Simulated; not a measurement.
# In4Ni2S8, r2SCAN: a self-consistent calculation at fixed positions

Program: an electronic-structure code (development build), plane waves with its own PAW datasets. The cell is strained, with displaced atoms. It was generated, and needn't be a real material.

## Input

Lengths are in Å, energies in eV and positions fractional. Keys for the starting density, mixing and convergence are left out.

```yaml
crystal:
  lattice:
    - [-0.001195, 5.292594, 5.29224]
    - [5.319426, -0.026227, 5.317273]
    - [5.296147, 5.294347, -0.002948]
  atoms:
    - { symbol: In, position: [0.626683, 0.650459, 0.632268] }
    - { symbol: In, position: [0.145276, 0.628509, 0.618002] }
    - { symbol: In, position: [0.639644, 0.6432, 0.10945] }
    - { symbol: In, position: [0.671851, 0.114946, 0.589862] }
    - { symbol: Ni, position: [0.987264, 0.014398, 0.021444] }
    - { symbol: Ni, position: [0.253856, 0.236976, 0.247791] }
    - { symbol: S, position: [0.347711, 0.387454, 0.386475] }
    - { symbol: S, position: [0.420152, 0.845191, 0.871623] }
    - { symbol: S, position: [0.372271, 0.405199, 0.846023] }
    - { symbol: S, position: [0.833988, 0.443037, 0.841704] }
    - { symbol: S, position: [0.820606, 0.399322, 0.367393] }
    - { symbol: S, position: [0.859132, 0.852649, 0.889702] }
    - { symbol: S, position: [0.343109, 0.861307, 0.372632] }
    - { symbol: S, position: [0.867642, 0.83924, 0.405973] }
kpoints:
  mp_grid: { grid: [3, 3, 3], shift: [0.0, 0.0, 0.0] }
magnetization:
  spin_polarized: false
scf:
  occupations: { method: methfessel_paxton, width: 0.0273 }
  lower_state_search: "off"
hamiltonian:
  pseudopotentials: { kind: paw }
  xc: r2scan
basis:
  ecutwfc: 500
```

## Result

- Free energy: -41386.6444 eV per cell, -2956.1889 eV per atom (its zero depends on the PAW datasets)
- Energy extrapolated to zero smearing: -41386.6444 eV per cell
- Valence electrons: 136
- k-points at the start of the run: 14
- Spin: not polarised

Electrons near each atom are the smooth valence density's integral over a sphere (radii in Å: In 1.40, Ni 1.38, S 1.32). The spheres may overlap, only waves up to 11 Å⁻¹ are summed, and the values aren't ionic charges.

| Atom | Electrons |
|---|---|
| In 1 | 11.86 |
| In 2 | 11.65 |
| In 3 | 11.77 |
| In 4 | 11.44 |
| Ni 5 | 17.03 |
| Ni 6 | 17.23 |
| S 7 | 5.29 |
| S 8 | 5.46 |
| S 9 | 5.34 |
| S 10 | 5.55 |
| S 11 | 5.47 |
| S 12 | 5.46 |
| S 13 | 5.47 |
| S 14 | 5.54 |

Long-wave Fourier components of the smooth valence density, as its integral over the cell times exp(-iG·r), in electrons:

| h k l | d, Å | Re | Im |
|---|---|---|---|
| 0 1 0 | 6.157 | 0.24 | 5.59 |
| 0 0 1 | 6.121 | -1.49 | -2.54 |
| 1 0 0 | 6.118 | 0.60 | 4.13 |
| 1 1 1 | 6.116 | -2.37 | -3.92 |
| 0 1 1 | 5.308 | -5.46 | -5.38 |
| 1 0 1 | 5.306 | -3.37 | -0.63 |
| 1 1 0 | 5.306 | -0.99 | -1.12 |
| 0 1 -1 | 3.762 | 30.8 | 5.79 |
| 1 -1 0 | 3.761 | 31.2 | 4.56 |
| 1 2 1 | 3.761 | 29.8 | -1.17 |
| 1 0 -1 | 3.745 | 28.6 | 3.91 |
| 1 1 2 | 3.744 | 28.7 | 3.40 |
| 2 1 1 | 3.742 | 29.8 | 0.41 |
| 0 2 1 | 3.210 | 21.6 | 20.5 |

This state isn't known to be the ground state.
